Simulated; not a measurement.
# GaTa4Se8, r2SCAN: a self-consistent calculation at fixed positions

Program: an electronic-structure code (development build), plane waves with its own PAW datasets. The cell is strained, with displaced atoms. It was generated, and needn't be a real material.

## Input

Lengths are in Å, energies in eV and positions fractional. Keys for the starting density, mixing and convergence are left out.

```yaml
crystal:
  lattice:
    - [-0.018837, 5.090819, 5.140918]
    - [5.093325, 0.021237, 5.100843]
    - [5.108892, 5.066311, 0.005671]
  atoms:
    - { symbol: Ga, position: [0.000286, 0.00571, 0.990321] }
    - { symbol: Ta, position: [0.607978, 0.600877, 0.605286] }
    - { symbol: Ta, position: [0.203596, 0.583455, 0.607425] }
    - { symbol: Ta, position: [0.603673, 0.602959, 0.182088] }
    - { symbol: Ta, position: [0.612364, 0.187118, 0.598686] }
    - { symbol: Se, position: [0.368089, 0.35897, 0.36276] }
    - { symbol: Se, position: [0.91711, 0.35627, 0.3621] }
    - { symbol: Se, position: [0.367134, 0.372932, 0.907371] }
    - { symbol: Se, position: [0.354744, 0.916421, 0.367503] }
    - { symbol: Se, position: [0.861026, 0.86466, 0.869227] }
    - { symbol: Se, position: [0.409267, 0.855194, 0.87439] }
    - { symbol: Se, position: [0.863908, 0.874751, 0.401608] }
    - { symbol: Se, position: [0.860695, 0.40741, 0.859054] }
kpoints:
  mp_grid: { grid: [3, 3, 3], shift: [0.0, 0.0, 0.5] }
magnetization:
  spin_polarized: false
scf:
  occupations: { method: fermi_dirac, width: 0.0269 }
  lower_state_search: "off"
hamiltonian:
  pseudopotentials: { kind: paw }
  xc: r2scan
basis:
  ecutwfc: 500
```

## Result

- Free energy: -87403.2151 eV per cell, -6723.3242 eV per atom (its zero depends on the PAW datasets)
- Energy extrapolated to zero smearing: -87403.2061 eV per cell
- Valence electrons: 193
- k-points at the start of the run: 14
- Spin: not polarised

Electrons near each atom are the smooth valence density's integral over a sphere (radii in Å: Ga 1.40, Ta 1.40, Se 1.40). The spheres may overlap, only waves up to 11 Å⁻¹ are summed, and the values aren't ionic charges.

| Atom | Electrons |
|---|---|
| Ga 1 | 12.22 |
| Ta 2 | 11.40 |
| Ta 3 | 11.40 |
| Ta 4 | 11.39 |
| Ta 5 | 11.44 |
| Se 6 | 15.39 |
| Se 7 | 15.31 |
| Se 8 | 15.40 |
| Se 9 | 15.26 |
| Se 10 | 15.26 |
| Se 11 | 15.28 |
| Se 12 | 15.24 |
| Se 13 | 15.31 |

Long-wave Fourier components of the smooth valence density, as its integral over the cell times exp(-iG·r), in electrons:

| h k l | d, Å | Re | Im |
|---|---|---|---|
| 1 0 0 | 5.920 | -10.3 | 9.44 |
| 1 1 1 | 5.891 | -8.17 | -8.33 |
| 0 0 1 | 5.882 | -8.58 | 9.20 |
| 0 1 0 | 5.858 | -9.82 | 6.63 |
| 1 1 0 | 5.118 | 9.29 | -0.34 |
| 0 1 1 | 5.110 | 4.49 | 1.01 |
| 1 0 1 | 5.068 | 4.67 | 0.31 |
| 1 0 -1 | 3.628 | 13.8 | 1.27 |
| 2 1 1 | 3.617 | 14.1 | 2.01 |
| 1 2 1 | 3.604 | 13.7 | -0.34 |
| 1 -1 0 | 3.599 | 15.7 | 3.11 |
| 1 1 2 | 3.597 | 13.3 | 1.19 |
| 0 1 -1 | 3.585 | 13.2 | 6.06 |
| 2 1 0 | 3.096 | 13.6 | 7.60 |

This state isn't known to be the ground state.
